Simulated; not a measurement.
# Cl8Bi2PdHg2, r2SCAN: a self-consistent calculation at fixed positions

Program: an electronic-structure code (development build), plane waves with its own PAW datasets. The cell is a known structure type with other elements put in, then strained and with its atoms displaced. It was generated, and needn't be a real material.

## Input

Lengths are in Å, energies in eV and positions fractional. Keys for the starting density, mixing and convergence are left out.

```yaml
crystal:
  lattice:
    - [5.700439, 3.377693, 0.02181]
    - [5.700122, -3.377158, 0.007489]
    - [3.21474, -0.019437, -9.249112]
  atoms:
    - { symbol: Cl, position: [0.923316, 0.916696, 0.688778] }
    - { symbol: Cl, position: [0.092209, 0.070504, 0.309987] }
    - { symbol: Bi, position: [0.390221, 0.398705, 0.833095] }
    - { symbol: Bi, position: [0.602347, 0.591598, 0.160912] }
    - { symbol: Pd, position: [0.000559, 0.005785, 0.00127] }
    - { symbol: Cl, position: [0.354271, 0.345067, 0.489879] }
    - { symbol: Cl, position: [0.636772, 0.646157, 0.513338] }
    - { symbol: Hg, position: [0.14004, 0.134878, 0.602114] }
    - { symbol: Hg, position: [0.880108, 0.85748, 0.41234] }
    - { symbol: Cl, position: [0.88715, 0.383606, 0.866704] }
    - { symbol: Cl, position: [0.63491, 0.096506, 0.126715] }
    - { symbol: Cl, position: [0.096205, 0.628856, 0.127819] }
    - { symbol: Cl, position: [0.370685, 0.886068, 0.869174] }
kpoints:
  mp_grid: { grid: [3, 3, 2], shift: [0.0, 0.0, 0.0] }
magnetization:
  spin_polarized: false
scf:
  occupations: { method: fermi_dirac }
  lower_state_search: "off"
hamiltonian:
  pseudopotentials: { kind: paw }
  xc: r2scan
basis:
  ecutwfc: 500
```

## Result

- Free energy: -68136.8834 eV per cell, -5241.2987 eV per atom (its zero depends on the PAW datasets)
- Energy extrapolated to zero smearing: -68136.6826 eV per cell
- Valence electrons: 144
- k-points at the start of the run: 10
- Spin: not polarised

Electrons near each atom are the smooth valence density's integral over a sphere (radii in Å: Cl 1.28, Bi 1.40, Pd 1.40, Hg 1.40). The spheres may overlap, only waves up to 11 Å⁻¹ are summed, and the values aren't ionic charges.

| Atom | Electrons |
|---|---|
| Cl 1 | 6.21 |
| Cl 2 | 6.23 |
| Bi 3 | 12.50 |
| Bi 4 | 12.50 |
| Pd 5 | 17.48 |
| Cl 6 | 6.22 |
| Cl 7 | 6.15 |
| Hg 8 | 18.57 |
| Hg 9 | 18.52 |
| Cl 10 | 6.20 |
| Cl 11 | 6.23 |
| Cl 12 | 6.21 |
| Cl 13 | 6.22 |

Long-wave Fourier components of the smooth valence density, as its integral over the cell times exp(-iG·r), in electrons:

| h k l | d, Å | Re | Im |
|---|---|---|---|
| 0 0 1 | 9.257 | 0.11 | 1.91 |
| 1 0 0 | 5.728 | 24.3 | -2.05 |
| 0 1 0 | 5.720 | 22.4 | 0.42 |
| 1 1 1 | 5.502 | 29.1 | -2.92 |
| 1 1 0 | 5.389 | 18.9 | -0.37 |
| 0 1 1 | 5.303 | 12.1 | -0.75 |
| 1 0 1 | 5.288 | 12.4 | 1.07 |
| 0 0 2 | 4.629 | 17.8 | -1.99 |
| 1 0 -1 | 4.538 | -28.0 | 1.39 |
| 0 1 -1 | 4.522 | -27.8 | -1.46 |
| 1 1 2 | 4.265 | -18.0 | 2.14 |
| 1 1 -1 | 4.111 | 11.8 | 0.09 |
| 0 1 2 | 3.956 | 10.8 | 0.76 |
| 1 0 2 | 3.942 | 12.9 | 2.38 |

This state isn't known to be the ground state.
